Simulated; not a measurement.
# Bi3Pr, a composed functional: a self-consistent calculation at fixed positions

Program: an electronic-structure code (development build), plane waves with its own PAW datasets. The cell is a known structure type with other elements put in, then strained and with its atoms displaced. It was generated, and needn't be a real material.

## Input

Lengths are in Å, energies in eV and positions fractional. Keys for the starting density, mixing and convergence are left out.

```yaml
crystal:
  lattice:
    - [4.84902, 0.061044, -0.064211]
    - [0.061044, 4.794516, -0.035673]
    - [-0.064211, -0.035673, 4.875106]
  atoms:
    - { symbol: Bi, position: [0.005451, 0.364446, 0.455146] }
    - { symbol: Bi, position: [0.431773, 0.014592, 0.418605] }
    - { symbol: Bi, position: [0.431652, 0.508873, 0.921303] }
    - { symbol: Pr, position: [0.923298, 0.980047, 0.993989] }
kpoints:
  mp_grid: { grid: [4, 4, 4], shift: [0.0, 0.0, 0.5] }
magnetization:
  spin_polarized: false
scf:
  occupations: { method: fermi_dirac }
  lower_state_search: "off"
hamiltonian:
  pseudopotentials: { kind: paw }
  xc: { exchange: { b88: 0.3, rpbe: 0.7 }, correlation: lyp }
basis:
  ecutwfc: 420
```

## Result

- Free energy: -44156.5831 eV per cell, -11039.1458 eV per atom (its zero depends on the PAW datasets)
- Energy extrapolated to zero smearing: -44156.3779 eV per cell
- Valence electrons: 58
- k-points at the start of the run: 32
- Spin: not polarised

Electrons near each atom are the smooth valence density's integral over a sphere (radii in Å: Bi 1.40, Pr 1.40). The spheres may overlap, only waves up to 11 Å⁻¹ are summed, and the values aren't ionic charges.

| Atom | Electrons |
|---|---|
| Bi 1 | 13.12 |
| Bi 2 | 13.08 |
| Bi 3 | 12.95 |
| Pr 4 | 10.56 |

Long-wave Fourier components of the smooth valence density, as its integral over the cell times exp(-iG·r), in electrons:

| h k l | d, Å | Re | Im |
|---|---|---|---|
| 0 0 1 | 4.873 | -1.80 | -3.05 |
| 1 0 0 | 4.847 | -1.34 | -5.69 |
| 0 1 0 | 4.793 | 1.40 | -7.87 |
| 1 0 -1 | 3.482 | -2.63 | 5.62 |
| 1 1 0 | 3.451 | -0.80 | -2.56 |
| 0 1 -1 | 3.442 | -0.91 | 15.4 |
| 0 1 1 | 3.393 | -6.01 | 1.62 |
| 1 0 1 | 3.393 | -3.11 | 1.07 |
| 1 -1 0 | 3.366 | 0.49 | 8.93 |
| 1 1 -1 | 2.856 | 25.7 | 4.48 |
| 1 -1 -1 | 2.780 | 22.1 | -5.09 |
| 1 1 1 | 2.779 | 16.8 | 20.4 |
| 1 -1 1 | 2.759 | 18.2 | 9.92 |
| 0 0 2 | 2.437 | 15.6 | 13.7 |

This state isn't known to be the ground state.
